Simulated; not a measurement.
# BaEr2AsO5, PBE: a self-consistent calculation at fixed positions

Program: an electronic-structure code (development build), plane waves with its own PAW datasets. The cell is disordered. It was generated, and needn't be a real material.

## Input

Lengths are in Å, energies in eV and positions fractional. Keys for the starting density, mixing and convergence are left out.

```yaml
crystal:
  lattice:
    - [4.833421, -0.051651, 0.626548]
    - [-1.063371, 5.688769, -0.562156]
    - [0.038741, -0.5067, 4.84805]
  atoms:
    - { symbol: Ba, position: [0.038655, 0.75106, 0.667059] }
    - { symbol: Er, position: [0.477335, 0.376499, 0.443817] }
    - { symbol: Er, position: [0.495204, 0.802453, 0.122762] }
    - { symbol: As, position: [0.041607, 0.022592, 0.231351] }
    - { symbol: O, position: [0.971938, 0.290969, 0.538175] }
    - { symbol: O, position: [0.155751, 0.20937, 0.803379] }
    - { symbol: O, position: [0.511093, 0.22868, 0.862306] }
    - { symbol: O, position: [0.785708, 0.183568, 0.08517] }
    - { symbol: O, position: [0.817743, 0.466258, 0.046396] }
kpoints:
  mp_grid: { grid: [4, 3, 4], shift: [0.5, 0.5, 0.5] }
magnetization:
  spin_polarized: false
scf:
  occupations: { method: fermi_dirac }
  lower_state_search: "off"
hamiltonian:
  pseudopotentials: { kind: paw }
  xc: pbe
basis:
  ecutwfc: 420
```

## Result

- Free energy: -37804.7478 eV per cell, -4200.5275 eV per atom (its zero depends on the PAW datasets)
- Energy extrapolated to zero smearing: -37804.2372 eV per cell
- Valence electrons: 99
- k-points at the start of the run: 24
- Spin: not polarised

Electrons near each atom are the smooth valence density's integral over a sphere (radii in Å: Ba 1.40, Er 1.40, As 1.40, O 0.95). The spheres may overlap, only waves up to 11 Å⁻¹ are summed, and the values aren't ionic charges.

| Atom | Electrons |
|---|---|
| Ba 1 | 7.59 |
| Er 2 | 20.15 |
| Er 3 | 20.18 |
| As 4 | 14.52 |
| O 5 | 5.57 |
| O 6 | 5.46 |
| O 7 | 5.43 |
| O 8 | 5.59 |
| O 9 | 5.49 |

Long-wave Fourier components of the smooth valence density, as its integral over the cell times exp(-iG·r), in electrons:

| h k l | d, Å | Re | Im |
|---|---|---|---|
| 0 1 0 | 5.603 | 3.20 | -12.5 |
| 0 0 1 | 4.753 | 4.01 | -19.8 |
| 1 0 0 | 4.747 | -11.6 | -0.86 |
| 1 -1 0 | 3.999 | 12.6 | -0.53 |
| 0 1 -1 | 3.989 | 7.80 | 24.1 |
| 1 0 1 | 3.541 | 2.44 | 17.0 |
| 1 -1 1 | 3.437 | -6.63 | 6.87 |
| 0 1 1 | 3.344 | 22.4 | 5.37 |
| 1 1 0 | 3.335 | 15.2 | -9.88 |
| 1 0 -1 | 3.202 | -4.90 | -0.13 |
| 0 2 0 | 2.801 | -14.6 | 17.5 |
| 1 -1 -1 | 2.785 | -23.8 | 16.7 |
| 1 1 -1 | 2.776 | 3.23 | -6.39 |
| 1 1 1 | 2.686 | -19.3 | -31.0 |

This state isn't known to be the ground state.
